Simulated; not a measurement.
# PdCoF6, r2SCAN: a self-consistent calculation at fixed positions

Program: an electronic-structure code (development build), plane waves with its own PAW datasets. The cell is disordered. It was generated, and needn't be a real material.

## Input

Lengths are in Å, energies in eV and positions fractional. Keys for the starting density, mixing and convergence are left out.

```yaml
crystal:
  lattice:
    - [4.446545, -0.743203, 0.026665]
    - [0.202851, 5.187529, -0.126119]
    - [0.602292, 0.080804, 4.277033]
  atoms:
    - { symbol: Pd, position: [0.275554, 0.491623, 0.350067] }
    - { symbol: Co, position: [0.727778, 0.898778, 0.584063] }
    - { symbol: F, position: [0.080663, 0.096003, 0.047565] }
    - { symbol: F, position: [0.882817, 0.320632, 0.810171] }
    - { symbol: F, position: [0.603142, 0.999238, 0.095325] }
    - { symbol: F, position: [0.764248, 0.309723, 0.258202] }
    - { symbol: F, position: [0.450078, 0.278539, 0.828206] }
    - { symbol: F, position: [0.922819, 0.733707, 0.078804] }
kpoints:
  mp_grid: { grid: [4, 4, 4], shift: [0.0, 0.5, 0.0] }
magnetization:
  spin_polarized: false
scf:
  occupations: { method: fermi_dirac }
  lower_state_search: "off"
hamiltonian:
  pseudopotentials: { kind: paw }
  xc: r2scan
basis:
  ecutwfc: 500
```

## Result

- Free energy: -16954.6434 eV per cell, -2119.3304 eV per atom (its zero depends on the PAW datasets)
- Energy extrapolated to zero smearing: -16954.4260 eV per cell
- Valence electrons: 77
- k-points at the start of the run: 32
- Spin: not polarised

Electrons near each atom are the smooth valence density's integral over a sphere (radii in Å: Pd 1.40, Co 1.39, F 0.96). The spheres may overlap, only waves up to 11 Å⁻¹ are summed, and the values aren't ionic charges.

| Atom | Electrons |
|---|---|
| Pd 1 | 16.59 |
| Co 2 | 15.52 |
| F 3 | 6.51 |
| F 4 | 6.52 |
| F 5 | 6.59 |
| F 6 | 6.57 |
| F 7 | 6.51 |
| F 8 | 6.55 |

Long-wave Fourier components of the smooth valence density, as its integral over the cell times exp(-iG·r), in electrons:

| h k l | d, Å | Re | Im |
|---|---|---|---|
| 0 1 0 | 5.151 | 1.59 | -7.27 |
| 1 0 0 | 4.427 | 0.88 | 12.1 |
| 0 0 1 | 4.277 | 0.76 | -7.59 |
| 1 -1 0 | 3.591 | 4.13 | 18.5 |
| 0 1 1 | 3.320 | 7.47 | 1.40 |
| 1 0 1 | 3.319 | -3.21 | -3.00 |
| 0 1 -1 | 3.261 | 3.82 | -18.2 |
| 1 1 0 | 3.164 | -6.90 | 21.6 |
| 1 -1 1 | 2.900 | 0.34 | -14.8 |
| 1 0 -1 | 2.879 | 16.0 | 0.53 |
| 1 1 1 | 2.692 | 7.08 | -16.7 |
| 1 -1 -1 | 2.622 | -6.63 | -20.7 |
| 0 2 0 | 2.575 | 4.08 | 15.4 |
| 1 1 -1 | 2.417 | -1.20 | -4.52 |

This state isn't known to be the ground state.
